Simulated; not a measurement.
# Ga4Cl4Te4, PBE: a self-consistent calculation at fixed positions

Program: an electronic-structure code (development build), plane waves with its own PAW datasets. The cell matches entry 7221395 of the Crystallography Open Database, at 1.006 times its volume per atom.

## Input

Lengths are in Å, energies in eV and positions fractional. Keys for the starting density, mixing and convergence are left out.

```yaml
crystal:
  lattice:
    - [5.863875, 0.0, 0.0]
    - [0.0, 14.495356, 0.0]
    - [0.0, 0.0, 4.090284]
  atoms:
    - { symbol: Ga, position: [0.0208, 0.3135, 0.0] }
    - { symbol: Ga, position: [0.9792, 0.6865, 0.0] }
    - { symbol: Ga, position: [0.5208, 0.1865, 0.5] }
    - { symbol: Ga, position: [0.4792, 0.8135, 0.5] }
    - { symbol: Cl, position: [0.2636, 0.428, 0.0] }
    - { symbol: Cl, position: [0.7364, 0.572, 0.0] }
    - { symbol: Cl, position: [0.7636, 0.072, 0.5] }
    - { symbol: Cl, position: [0.2364, 0.928, 0.5] }
    - { symbol: Te, position: [0.245, 0.1563, 0.0] }
    - { symbol: Te, position: [0.755, 0.8437, 0.0] }
    - { symbol: Te, position: [0.745, 0.3437, 0.5] }
    - { symbol: Te, position: [0.255, 0.6563, 0.5] }
kpoints:
  mp_grid: { grid: [3, 2, 5], shift: [0.0, 0.0, 0.5] }
magnetization:
  spin_polarized: false
scf:
  occupations: { method: fermi_dirac }
  lower_state_search: "off"
hamiltonian:
  pseudopotentials: { kind: paw }
  xc: pbe
basis:
  ecutwfc: 420
```

## Result

- Free energy: -47378.4442 eV per cell, -3948.2037 eV per atom (its zero depends on the PAW datasets)
- Energy extrapolated to zero smearing: -47378.4442 eV per cell
- Valence electrons: 144
- k-points at the start of the run: 12
- Spin: not polarised

Electrons near each atom are the smooth valence density's integral over a sphere (radii in Å: Ga 1.40, Cl 1.28, Te 1.40). The spheres may overlap, only waves up to 11 Å⁻¹ are summed, and the values aren't ionic charges.

| Atom | Electrons |
|---|---|
| Ga 1 | 12.14 |
| Ga 2 | 12.14 |
| Ga 3 | 12.14 |
| Ga 4 | 12.14 |
| Cl 5 | 6.23 |
| Cl 6 | 6.23 |
| Cl 7 | 6.23 |
| Cl 8 | 6.23 |
| Te 9 | 14.16 |
| Te 10 | 14.16 |
| Te 11 | 14.16 |
| Te 12 | 14.16 |

Long-wave Fourier components of the smooth valence density, as its integral over the cell times exp(-iG·r), in electrons:

| h k l | d, Å | Re | Im |
|---|---|---|---|
| 0 2 0 | 7.248 | -39.7 | 0.00 |
| 1 1 0 | 5.436 | -14.7 | 0.00 |
| 1 -1 0 | 5.436 | -14.7 | 0.00 |
| 1 2 0 | 4.559 | -25.0 | 0.00 |
| 1 -2 0 | 4.559 | 25.0 | 0.00 |
| 0 1 1 | 3.937 | -7.35 | 0.00 |
| 0 1 -1 | 3.937 | -7.35 | 0.00 |
| 1 3 0 | 3.729 | 35.8 | 0.00 |
| 1 -3 0 | 3.729 | 35.8 | 0.00 |
| 0 4 0 | 3.624 | -35.6 | 0.00 |
| 1 0 1 | 3.355 | 37.9 | 0.00 |
| 1 0 -1 | 3.355 | 37.9 | 0.00 |
| 1 1 1 | 3.268 | -45.0 | 0.00 |
| 1 1 -1 | 3.268 | -45.0 | 0.00 |

This state isn't known to be the ground state.
